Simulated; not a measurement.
# Zn8La4, a composed functional: a self-consistent calculation at fixed positions

Program: an electronic-structure code (development build), plane waves with its own PAW datasets. The cell is a slab in vacuum. It was generated, and needn't be a real material.

## Input

Lengths are in Å, energies in eV and positions fractional. Keys for the starting density, mixing and convergence are left out.

```yaml
crystal:
  lattice:
    - [6.130455, 0.0, 0.0]
    - [-1.161974, 5.634416, 0.0]
    - [0.0, 0.0, 23.77502139]
  atoms:
    - { symbol: Zn, position: [0.997741, 0.093009, 0.41111345] }
    - { symbol: Zn, position: [0.2799, 0.780225, 0.58076764] }
    - { symbol: Zn, position: [0.404826, 0.447017, 0.40952049] }
    - { symbol: Zn, position: [0.648937, 0.153074, 0.57666775] }
    - { symbol: Zn, position: [0.148511, 0.734636, 0.36180565] }
    - { symbol: Zn, position: [0.370137, 0.454126, 0.51815236] }
    - { symbol: Zn, position: [0.77924, 0.367058, 0.35751808] }
    - { symbol: Zn, position: [0.026847, 0.047447, 0.52310366] }
    - { symbol: La, position: [0.939598, 0.574639, 0.47629669] }
    - { symbol: La, position: [0.225463, 0.295676, 0.64248192] }
    - { symbol: La, position: [0.499274, 0.984516, 0.46045863] }
    - { symbol: La, position: [0.750897, 0.697349, 0.6317897] }
kpoints:
  mp_grid: { grid: [3, 3, 1], shift: [0.5, 0.0, 0.0] }
magnetization:
  spin_polarized: false
scf:
  occupations: { method: fermi_dirac }
  lower_state_search: "off"
hamiltonian:
  pseudopotentials: { kind: paw }
  xc: { exchange: slater, correlation: pbe }
efield:
  axis: 3
  dipole_correction: true
  amplitude: 0.045
basis:
  ecutwfc: 420
```

## Result

- Free energy: -49744.5943 eV per cell, -4145.3829 eV per atom (its zero depends on the PAW datasets)
- Energy extrapolated to zero smearing: -49744.4079 eV per cell
- Valence electrons: 140
- k-points at the start of the run: 5
- Spin: not polarised

Electrons near each atom are the smooth valence density's integral over a sphere (radii in Å: Zn 1.40, La 1.40). The spheres may overlap, only waves up to 11 Å⁻¹ are summed, and the values aren't ionic charges.

| Atom | Electrons |
|---|---|
| Zn 1 | 11.17 |
| Zn 2 | 11.22 |
| Zn 3 | 11.13 |
| Zn 4 | 11.12 |
| Zn 5 | 11.01 |
| Zn 6 | 11.26 |
| Zn 7 | 11.00 |
| Zn 8 | 11.22 |
| La 9 | 8.19 |
| La 10 | 8.14 |
| La 11 | 8.16 |
| La 12 | 8.12 |

Long-wave Fourier components of the smooth valence density, as its integral over the cell times exp(-iG·r), in electrons:

| h k l | d, Å | Re | Im |
|---|---|---|---|
| 0 0 1 | 23.775 | -115 | -4.66 |
| 0 0 2 | 11.887 | 56.7 | 6.20 |
| 0 0 3 | 7.925 | 0.04 | -2.43 |
| 1 0 0 | 6.004 | 5.70 | -12.6 |
| 0 0 4 | 5.944 | -27.9 | -5.75 |
| 1 0 1 | 5.821 | -1.66 | 3.01 |
| 1 0 -1 | 5.821 | -4.55 | 20.5 |
| 0 1 0 | 5.634 | -5.10 | -6.86 |
| 0 1 1 | 5.483 | -0.85 | 12.9 |
| 0 1 -1 | 5.483 | 3.60 | -0.61 |
| 1 0 2 | 5.359 | -3.46 | 2.93 |
| 1 0 -2 | 5.359 | -1.10 | -21.9 |
| 0 1 2 | 5.091 | 10.8 | -14.7 |
| 0 1 -2 | 5.091 | 1.86 | 5.61 |

This state isn't known to be the ground state.
